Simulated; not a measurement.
# Ti2N2Cd2, PBE: a self-consistent calculation at fixed positions

Program: an electronic-structure code (development build), plane waves with its own PAW datasets. The cell is a known structure type with other elements put in, then strained and with its atoms displaced. It was generated, and needn't be a real material.

## Input

Lengths are in Å, energies in eV and positions fractional. Keys for the starting density, mixing and convergence are left out.

```yaml
crystal:
  lattice:
    - [3.68995, -0.040812, -0.01848]
    - [-0.034805, 3.207505, 0.017829]
    - [-0.039209, 0.044358, 7.84944]
  atoms:
    - { symbol: Ti, position: [0.007158, 0.502522, 0.078271] }
    - { symbol: Ti, position: [0.495326, 0.991154, 0.91617] }
    - { symbol: "N", position: [0.99263, 0.00519, 0.949604] }
    - { symbol: "N", position: [0.490516, 0.498965, 0.0492] }
    - { symbol: Cd, position: [0.00756, 0.991324, 0.329521] }
    - { symbol: Cd, position: [0.501431, 0.496169, 0.670355] }
kpoints:
  mp_grid: { grid: [5, 6, 3], shift: [0.0, 0.5, 0.0] }
magnetization:
  spin_polarized: false
scf:
  occupations: { method: fermi_dirac }
  lower_state_search: "off"
hamiltonian:
  pseudopotentials: { kind: paw }
  xc: pbe
basis:
  ecutwfc: 420
```

## Result

- Free energy: -22277.3462 eV per cell, -3712.8910 eV per atom (its zero depends on the PAW datasets)
- Energy extrapolated to zero smearing: -22277.2934 eV per cell
- Valence electrons: 74
- k-points at the start of the run: 45
- Spin: not polarised

Electrons near each atom are the smooth valence density's integral over a sphere (radii in Å: Ti 1.40, N 1.02, Cd 1.40). The spheres may overlap, only waves up to 11 Å⁻¹ are summed, and the values aren't ionic charges.

| Atom | Electrons |
|---|---|
| Ti 1 | 12.65 |
| Ti 2 | 12.58 |
| N 3 | 5.27 |
| N 4 | 5.26 |
| Cd 5 | 18.83 |
| Cd 6 | 18.86 |

Long-wave Fourier components of the smooth valence density, as its integral over the cell times exp(-iG·r), in electrons:

| h k l | d, Å | Re | Im |
|---|---|---|---|
| 0 0 1 | 7.849 | 10.3 | 0.36 |
| 0 0 2 | 3.924 | -1.24 | 0.35 |
| 1 0 0 | 3.689 | -0.01 | -1.27 |
| 1 0 -1 | 3.351 | 1.03 | 30.4 |
| 1 0 1 | 3.326 | -0.74 | -30.9 |
| 0 1 0 | 3.207 | -0.03 | 0.84 |
| 0 1 1 | 2.980 | 0.67 | -14.0 |
| 0 1 -1 | 2.957 | -0.93 | 14.2 |
| 1 0 -2 | 2.701 | 0.06 | -13.3 |
| 1 0 2 | 2.675 | 0.67 | 13.1 |
| 0 0 3 | 2.616 | 28.6 | 0.10 |
| 0 1 2 | 2.497 | -1.34 | 33.4 |
| 0 1 -2 | 2.470 | 0.52 | -33.1 |
| 1 -1 0 | 2.447 | 16.3 | -0.81 |

This state isn't known to be the ground state.
